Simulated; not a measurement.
# Nb2Cr4, PBEsol with spin-orbit coupling: a self-consistent calculation at fixed positions

Program: an electronic-structure code (development build), plane waves with its own PAW datasets. The cell matches entry 1524739 of the Crystallography Open Database, at 1.048 times its volume per atom.

## Input

Lengths are in Å, energies in eV and positions fractional. Keys for the starting density, mixing and convergence are left out.

```yaml
crystal:
  lattice:
    - [0.0, 3.541705, 3.541705]
    - [3.541705, 0.0, 3.541705]
    - [3.541705, 3.541705, 0.0]
  atoms:
    - { symbol: Nb, position: [0.0, 0.0, 0.0], spin: 1, spin_axis: [0.70711, 0.70711, 0.0] }
    - { symbol: Nb, position: [0.25, 0.25, 0.25], spin: 1, spin_axis: [0.70711, 0.70711, 0.0] }
    - { symbol: Cr, position: [0.625, 0.625, 0.625], spin: 3, spin_axis: [0.70711, 0.70711, 0.0] }
    - { symbol: Cr, position: [0.125, 0.625, 0.625], spin: 3, spin_axis: [0.70711, 0.70711, 0.0] }
    - { symbol: Cr, position: [0.625, 0.625, 0.125], spin: 3, spin_axis: [0.70711, 0.70711, 0.0] }
    - { symbol: Cr, position: [0.625, 0.125, 0.625], spin: 3, spin_axis: [0.70711, 0.70711, 0.0] }
kpoints:
  mp_grid: { grid: [5, 5, 5], shift: [0.0, 0.0, 0.0] }
magnetization:
  noncollinear: true
  spin_orbit: true
scf:
  occupations: { method: fermi_dirac, width: 0.0121 }
hamiltonian:
  pseudopotentials: { kind: paw_fr }
  xc: pbesol
basis:
  ecutwfc: 420
```

## Result

- Free energy: -22389.8316 eV per cell, -3731.6386 eV per atom (its zero depends on the PAW datasets)
- Energy extrapolated to zero smearing: -22389.8304 eV per cell
- Valence electrons: 82
- k-points at the start of the run: 27
- Spin: spinor wavefunctions, with every site's spin moment under 0.01 μB

Electrons near each atom are the smooth valence density's integral over a sphere (radii in Å: Nb 1.40, Cr 1.40). The spheres may overlap, only waves up to 11 Å⁻¹ are summed, and the values aren't ionic charges.

| Atom | Electrons |
|---|---|
| Nb 1 | 11.24 |
| Nb 2 | 11.24 |
| Cr 3 | 13.76 |
| Cr 4 | 13.76 |
| Cr 5 | 13.76 |
| Cr 6 | 13.76 |

Long-wave Fourier components of the smooth valence density, as its integral over the cell times exp(-iG·r), in electrons:

| h k l | d, Å | Re | Im |
|---|---|---|---|
| 0 1 0 | 4.090 | -6.80 | 6.80 |
| 1 0 0 | 4.090 | -6.80 | 6.80 |
| 1 1 1 | 4.090 | -6.80 | -6.80 |
| 0 0 1 | 4.090 | -6.80 | 6.80 |
| 0 1 -1 | 2.504 | 10.7 | 0.00 |
| 1 0 -1 | 2.504 | 10.7 | 0.00 |
| 1 1 2 | 2.504 | 10.7 | 0.00 |
| 1 2 1 | 2.504 | 10.7 | 0.00 |
| 1 -1 0 | 2.504 | 10.7 | 0.00 |
| 2 1 1 | 2.504 | 10.7 | 0.00 |
| 0 1 2 | 2.136 | 14.0 | 14.0 |
| 0 2 1 | 2.136 | 14.0 | 14.0 |
| 1 0 2 | 2.136 | 14.0 | 14.0 |
| 1 2 2 | 2.136 | 14.0 | -14.0 |

This state isn't known to be the ground state.
